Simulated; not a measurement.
# I6Cs2Te, PBE: a self-consistent calculation at fixed positions

Program: an electronic-structure code (development build), plane waves with its own PAW datasets. The cell is a slab in vacuum. It was generated, and needn't be a real material.

## Input

Lengths are in Å, energies in eV and positions fractional. Keys for the starting density, mixing and convergence are left out.

```yaml
crystal:
  lattice:
    - [8.090703, 0.0, 0.0]
    - [-0.070485, -8.294399, 0.0]
    - [0.0, 0.0, 20.15525084]
  atoms:
    - { symbol: I, position: [0.6227, 0.375947, 0.43074095] }
    - { symbol: I, position: [0.132882, 0.365411, 0.43081516] }
    - { symbol: I, position: [0.123532, 0.869685, 0.42172633] }
    - { symbol: I, position: [0.628752, 0.880908, 0.43129222] }
    - { symbol: I, position: [0.867706, 0.114017, 0.57745295] }
    - { symbol: I, position: [0.353848, 0.599381, 0.57627091] }
    - { symbol: Cs, position: [0.862979, 0.604645, 0.57827367] }
    - { symbol: Cs, position: [0.368041, 0.09839, 0.57667553] }
    - { symbol: Te, position: [0.865384, 0.122492, 0.43210322] }
kpoints:
  mp_grid: { grid: [3, 2, 1], shift: [0.5, 0.5, 0.0] }
magnetization:
  spin_polarized: false
scf:
  occupations: { method: fermi_dirac }
  lower_state_search: "off"
hamiltonian:
  pseudopotentials: { kind: paw }
  xc: pbe
efield:
  axis: 3
  dipole_correction: true
basis:
  ecutwfc: 420
```

## Result

- Free energy: -63404.7187 eV per cell, -7044.9687 eV per atom (its zero depends on the PAW datasets)
- Energy extrapolated to zero smearing: -63404.6747 eV per cell
- Valence electrons: 136
- k-points at the start of the run: 3
- Spin: not polarised

Electrons near each atom are the smooth valence density's integral over a sphere (radii in Å: I 1.40, Cs 1.40, Te 1.40). The spheres may overlap, only waves up to 11 Å⁻¹ are summed, and the values aren't ionic charges.

| Atom | Electrons |
|---|---|
| I 1 | 15.05 |
| I 2 | 15.05 |
| I 3 | 15.04 |
| I 4 | 15.09 |
| I 5 | 15.07 |
| I 6 | 15.07 |
| Cs 7 | 6.67 |
| Cs 8 | 6.67 |
| Te 9 | 13.86 |

Long-wave Fourier components of the smooth valence density, as its integral over the cell times exp(-iG·r), in electrons:

| h k l | d, Å | Re | Im |
|---|---|---|---|
| 0 0 1 | 20.155 | -120 | -12.0 |
| 0 0 2 | 10.078 | 77.5 | 22.0 |
| 0 1 0 | 8.294 | 10.1 | -11.5 |
| 1 0 0 | 8.090 | 10.0 | 9.50 |
| 0 1 1 | 7.670 | -12.4 | 5.17 |
| 0 1 -1 | 7.670 | -5.42 | 16.0 |
| 1 0 1 | 7.508 | -4.68 | -12.8 |
| 1 0 -1 | 7.508 | -12.6 | -4.87 |
| 0 0 3 | 6.718 | -22.8 | -28.1 |
| 0 1 2 | 6.404 | 11.9 | 1.17 |
| 0 1 -2 | 6.404 | -0.77 | -17.3 |
| 1 0 2 | 6.309 | -2.19 | 13.6 |
| 1 0 -2 | 6.309 | 12.3 | 0.20 |
| 1 -1 0 | 5.816 | 0.38 | 29.7 |

This state isn't known to be the ground state.
